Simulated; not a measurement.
# RbCd4As2, r2SCAN: a self-consistent calculation at fixed positions

Program: an electronic-structure code (development build), plane waves with its own PAW datasets. The cell is a crystal's, with a point defect. It was generated, and needn't be a real material.

## Input

Lengths are in Å, energies in eV and positions fractional. Keys for the starting density, mixing and convergence are left out.

```yaml
crystal:
  lattice:
    - [4.489426, 0.018016, -0.018329]
    - [-2.229111, 3.88158, -0.001851]
    - [-2.289951, 1.252851, 12.260614]
  atoms:
    - { symbol: Rb, position: [0.498528, 0.446921, 0.483089] }
    - { symbol: Cd, position: [0.094712, 0.847208, 0.264469] }
    - { symbol: Cd, position: [0.909852, 0.140297, 0.735257] }
    - { symbol: Cd, position: [0.351131, 0.732081, 0.903783] }
    - { symbol: Cd, position: [0.684868, 0.279997, 0.080519] }
    - { symbol: As, position: [0.337042, 0.858608, 0.689127] }
    - { symbol: As, position: [0.76569, 0.211799, 0.322013] }
kpoints:
  mp_grid: { grid: [5, 5, 2], shift: [0.0, 0.5, 0.5] }
magnetization:
  spin_polarized: false
scf:
  occupations: { method: fermi_dirac }
  lower_state_search: "off"
hamiltonian:
  pseudopotentials: { kind: paw }
  xc: r2scan
basis:
  ecutwfc: 500
```

## Result

- Free energy: -46079.9023 eV per cell, -6582.8432 eV per atom (its zero depends on the PAW datasets)
- Energy extrapolated to zero smearing: -46079.8830 eV per cell
- Valence electrons: 119
- k-points at the start of the run: 25
- Spin: not polarised

Electrons near each atom are the smooth valence density's integral over a sphere (radii in Å: Rb 1.40, Cd 1.40, As 1.40). The spheres may overlap, only waves up to 11 Å⁻¹ are summed, and the values aren't ionic charges.

| Atom | Electrons |
|---|---|
| Rb 1 | 7.51 |
| Cd 2 | 18.74 |
| Cd 3 | 18.86 |
| Cd 4 | 18.61 |
| Cd 5 | 18.55 |
| As 6 | 14.27 |
| As 7 | 14.12 |

Long-wave Fourier components of the smooth valence density, as its integral over the cell times exp(-iG·r), in electrons:

| h k l | d, Å | Re | Im |
|---|---|---|---|
| 0 0 1 | 12.255 | 9.20 | 1.13 |
| 0 0 2 | 6.127 | -30.5 | 4.30 |
| 0 0 3 | 4.085 | 23.2 | -4.57 |
| 1 0 0 | 3.876 | 0.01 | 2.97 |
| 0 1 0 | 3.871 | 19.0 | -3.18 |
| 1 -1 -1 | 3.855 | 19.3 | 1.62 |
| 1 0 -1 | 3.825 | -24.9 | 8.96 |
| 0 1 1 | 3.802 | -14.9 | 8.83 |
| 1 -1 0 | 3.788 | -39.1 | 2.27 |
| 0 1 -1 | 3.590 | 5.46 | -3.49 |
| 1 0 1 | 3.579 | 8.07 | -6.99 |
| 1 -1 -2 | 3.576 | 21.6 | -3.82 |
| 1 0 -2 | 3.461 | -41.7 | 2.73 |
| 0 1 2 | 3.431 | -45.7 | -7.39 |

This state isn't known to be the ground state.
